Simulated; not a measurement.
# Y2B2Al2, PBE: a self-consistent calculation at fixed positions

Program: an electronic-structure code (development build), plane waves with its own PAW datasets. The cell is a known structure type with other elements put in, then strained and with its atoms displaced. It was generated, and needn't be a real material.

## Input

Lengths are in Å, energies in eV and positions fractional. Keys for the starting density, mixing and convergence are left out.

```yaml
crystal:
  lattice:
    - [3.746193, 0.065, -0.088356]
    - [1.789313, -4.799364, -0.066322]
    - [0.12626, -0.024549, -5.385595]
  atoms:
    - { symbol: "Y", position: [0.31045, 0.370108, 0.733634] }
    - { symbol: "Y", position: [0.706455, 0.599139, 0.256961] }
    - { symbol: B, position: [0.549313, 0.808491, 0.756986] }
    - { symbol: B, position: [0.375529, 0.158397, 0.25186] }
    - { symbol: Al, position: [0.015973, 0.994108, 0.991238] }
    - { symbol: Al, position: [0.99013, 0.970296, 0.506144] }
kpoints:
  mp_grid: { grid: [5, 4, 4], shift: [0.5, 0.0, 0.0] }
magnetization:
  spin_polarized: false
scf:
  occupations: { method: gaussian, width: 0.1202 }
  lower_state_search: "off"
hamiltonian:
  pseudopotentials: { kind: paw }
  xc: pbe
basis:
  ecutwfc: 420
```

## Result

- Free energy: -9084.9058 eV per cell, -1514.1510 eV per atom (its zero depends on the PAW datasets)
- Energy extrapolated to zero smearing: -9084.8945 eV per cell
- Valence electrons: 34
- k-points at the start of the run: 42
- Spin: not polarised

Electrons near each atom are the smooth valence density's integral over a sphere (radii in Å: Y 1.40, B 1.15, Al 1.40). The spheres may overlap, only waves up to 11 Å⁻¹ are summed, and the values aren't ionic charges.

| Atom | Electrons |
|---|---|
| Y 1 | 9.04 |
| Y 2 | 9.01 |
| B 3 | 2.59 |
| B 4 | 2.55 |
| Al 5 | 2.35 |
| Al 6 | 2.36 |

Long-wave Fourier components of the smooth valence density, as its integral over the cell times exp(-iG·r), in electrons:

| h k l | d, Å | Re | Im |
|---|---|---|---|
| 0 0 1 | 5.381 | -1.17 | 0.15 |
| 0 1 0 | 4.830 | -6.66 | -0.58 |
| 0 1 1 | 3.613 | 5.91 | 0.85 |
| 0 1 -1 | 3.576 | -4.45 | -0.34 |
| 1 0 0 | 3.531 | -5.08 | -0.59 |
| 1 1 0 | 3.448 | -5.71 | -1.08 |
| 1 0 1 | 3.009 | 8.71 | -0.61 |
| 1 1 1 | 2.968 | -7.87 | -0.36 |
| 1 0 -1 | 2.898 | -7.97 | 1.01 |
| 1 1 -1 | 2.843 | 8.04 | -0.59 |
| 0 0 2 | 2.691 | -10.8 | -0.38 |
| 1 -1 0 | 2.484 | 7.45 | -1.03 |
| 0 2 0 | 2.415 | 0.13 | 0.01 |
| 1 2 0 | 2.399 | 7.15 | 1.08 |

This state isn't known to be the ground state.
